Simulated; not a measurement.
# PtCoF6, PBE: a self-consistent calculation at fixed positions

Program: an electronic-structure code (development build), plane waves with its own PAW datasets. The cell is a slab in vacuum. It was generated, and needn't be a real material.

## Input

Lengths are in Å, energies in eV and positions fractional. Keys for the starting density, mixing and convergence are left out.

```yaml
crystal:
  lattice:
    - [5.493589, 0.0, 0.0]
    - [-2.419802, -4.404596, 0.0]
    - [0.0, 0.0, 15.981963]
  atoms:
    - { symbol: Pt, position: [0.776083, 0.310431, 0.207178] }
    - { symbol: Co, position: [0.406955, 0.614475, 0.081366] }
    - { symbol: F, position: [0.739789, 0.657078, 0.013129] }
    - { symbol: F, position: [0.545859, 0.489344, 0.170816] }
    - { symbol: F, position: [0.62606, 0.055585, 0.12586] }
    - { symbol: F, position: [0.087101, 0.569031, 0.148262] }
    - { symbol: F, position: [0.977025, 0.101066, 0.247077] }
    - { symbol: F, position: [0.18772, 0.203987, 0.043628] }
kpoints:
  mp_grid: { grid: [4, 4, 1], shift: [0.5, 0.0, 0.0] }
magnetization:
  spin_polarized: false
scf:
  occupations: { method: fermi_dirac }
  lower_state_search: "off"
hamiltonian:
  pseudopotentials: { kind: paw }
  xc: pbe
basis:
  ecutwfc: 420
```

## Result

- Free energy: -22488.3150 eV per cell, -2811.0394 eV per atom (its zero depends on the PAW datasets)
- Energy extrapolated to zero smearing: -22488.1697 eV per cell
- Valence electrons: 77
- k-points at the start of the run: 8
- Spin: not polarised

Electrons near each atom are the smooth valence density's integral over a sphere (radii in Å: Pt 1.40, Co 1.39, F 0.96). The spheres may overlap, only waves up to 11 Å⁻¹ are summed, and the values aren't ionic charges.

| Atom | Electrons |
|---|---|
| Pt 1 | 17.71 |
| Co 2 | 16.61 |
| F 3 | 6.53 |
| F 4 | 6.73 |
| F 5 | 6.85 |
| F 6 | 6.77 |
| F 7 | 6.64 |
| F 8 | 6.56 |

Long-wave Fourier components of the smooth valence density, as the integral over the cell of the density times exp(-iG·r), in electrons:

| h k l | d, Å | Re | Im |
|---|---|---|---|
| 0 0 1 | 15.982 | 45.4 | -51.0 |
| 0 0 2 | 7.991 | -5.64 | -45.8 |
| 0 0 3 | 5.327 | -16.9 | -10.7 |
| 1 0 0 | 4.815 | -6.50 | 10.5 |
| 1 0 1 | 4.610 | 0.75 | 0.44 |
| 1 0 -1 | 4.610 | -21.9 | -1.34 |
| 1 -1 0 | 4.505 | 0.92 | 14.0 |
| 0 1 0 | 4.405 | -18.3 | -7.91 |
| 1 -1 1 | 4.336 | 15.4 | 17.9 |
| 1 -1 -1 | 4.336 | -2.28 | 1.90 |
| 0 1 1 | 4.246 | -26.6 | 14.4 |
| 0 1 -1 | 4.246 | -2.21 | -6.59 |
| 1 0 2 | 4.124 | -9.71 | -3.24 |
| 1 0 -2 | 4.124 | -11.5 | -26.5 |

This state isn't known to be the ground state. Spin polarisation was switched off, and a magnetic state may lie much lower.
